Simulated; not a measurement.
# Au7Sn2Rb4, PBE: a self-consistent calculation at fixed positions

Program: an electronic-structure code (development build), plane waves with its own PAW datasets. The cell is a known structure type with other elements put in, then strained and with its atoms displaced. It was generated, and needn't be a real material.

## Input

Lengths are in Å, energies in eV and positions fractional. Keys for the starting density, mixing and convergence are left out.

```yaml
crystal:
  lattice:
    - [6.86067, -0.017643, -0.031871]
    - [-3.445614, 5.953324, 0.026868]
    - [-3.480806, 2.008292, 9.831377]
  atoms:
    - { symbol: Au, position: [0.800851, 0.205212, 0.756937] }
    - { symbol: Au, position: [0.763927, 0.807442, 0.780679] }
    - { symbol: Au, position: [0.184046, 0.240618, 0.752337] }
    - { symbol: Au, position: [0.171023, 0.708573, 0.235023] }
    - { symbol: Au, position: [0.807593, 0.813641, 0.238223] }
    - { symbol: Au, position: [0.223212, 0.166868, 0.243022] }
    - { symbol: Au, position: [0.993566, 0.002632, 0.996025] }
    - { symbol: Sn, position: [0.41172, 0.541153, 0.315573] }
    - { symbol: Sn, position: [0.572503, 0.430163, 0.631062] }
    - { symbol: Rb, position: [0.176824, 0.848282, 0.56999] }
    - { symbol: Rb, position: [0.796573, 0.148395, 0.452636] }
    - { symbol: Rb, position: [0.253551, 0.702609, 0.950404] }
    - { symbol: Rb, position: [0.707117, 0.383035, 0.046641] }
kpoints:
  mp_grid: { grid: [3, 3, 2], shift: [0.5, 0.5, 0.0] }
magnetization:
  spin_polarized: false
scf:
  occupations: { method: fermi_dirac, width: 0.0262 }
  lower_state_search: "off"
hamiltonian:
  pseudopotentials: { kind: paw }
  xc: pbe
basis:
  ecutwfc: 420
```

## Result

- Free energy: -117165.1537 eV per cell, -9012.7041 eV per atom (its zero depends on the PAW datasets)
- Energy extrapolated to zero smearing: -117165.1489 eV per cell
- Valence electrons: 197
- k-points at the start of the run: 10
- Spin: not polarised

Electrons near each atom are the smooth valence density's integral over a sphere (radii in Å: Au 1.40, Sn 1.40, Rb 1.40). The spheres may overlap, only waves up to 11 Å⁻¹ are summed, and the values aren't ionic charges.

| Atom | Electrons |
|---|---|
| Au 1 | 18.06 |
| Au 2 | 17.89 |
| Au 3 | 17.86 |
| Au 4 | 18.03 |
| Au 5 | 17.86 |
| Au 6 | 17.91 |
| Au 7 | 17.84 |
| Sn 8 | 12.69 |
| Sn 9 | 12.27 |
| Rb 10 | 7.46 |
| Rb 11 | 7.46 |
| Rb 12 | 7.46 |
| Rb 13 | 7.46 |

Long-wave Fourier components of the smooth valence density, as its integral over the cell times exp(-iG·r), in electrons:

| h k l | d, Å | Re | Im |
|---|---|---|---|
| 0 0 1 | 9.811 | 12.6 | -0.92 |
| 1 -1 -1 | 5.848 | 21.1 | 2.23 |
| 0 1 0 | 5.823 | 17.2 | -0.23 |
| 1 0 0 | 5.805 | 28.8 | 1.48 |
| 0 1 1 | 5.519 | 48.3 | 13.1 |
| 1 0 -1 | 5.511 | 55.4 | 1.53 |
| 1 -1 0 | 5.502 | 48.3 | 6.30 |
| 0 0 2 | 4.906 | -65.6 | -2.21 |
| 1 -1 -2 | 4.652 | -3.77 | -17.8 |
| 0 1 -1 | 4.616 | -15.9 | 2.59 |
| 1 0 1 | 4.603 | -9.31 | 1.12 |
| 0 1 2 | 4.191 | -2.16 | 5.09 |
| 1 0 -2 | 4.190 | -3.00 | 2.64 |
| 1 -1 1 | 4.166 | -2.73 | -0.17 |

This state isn't known to be the ground state.
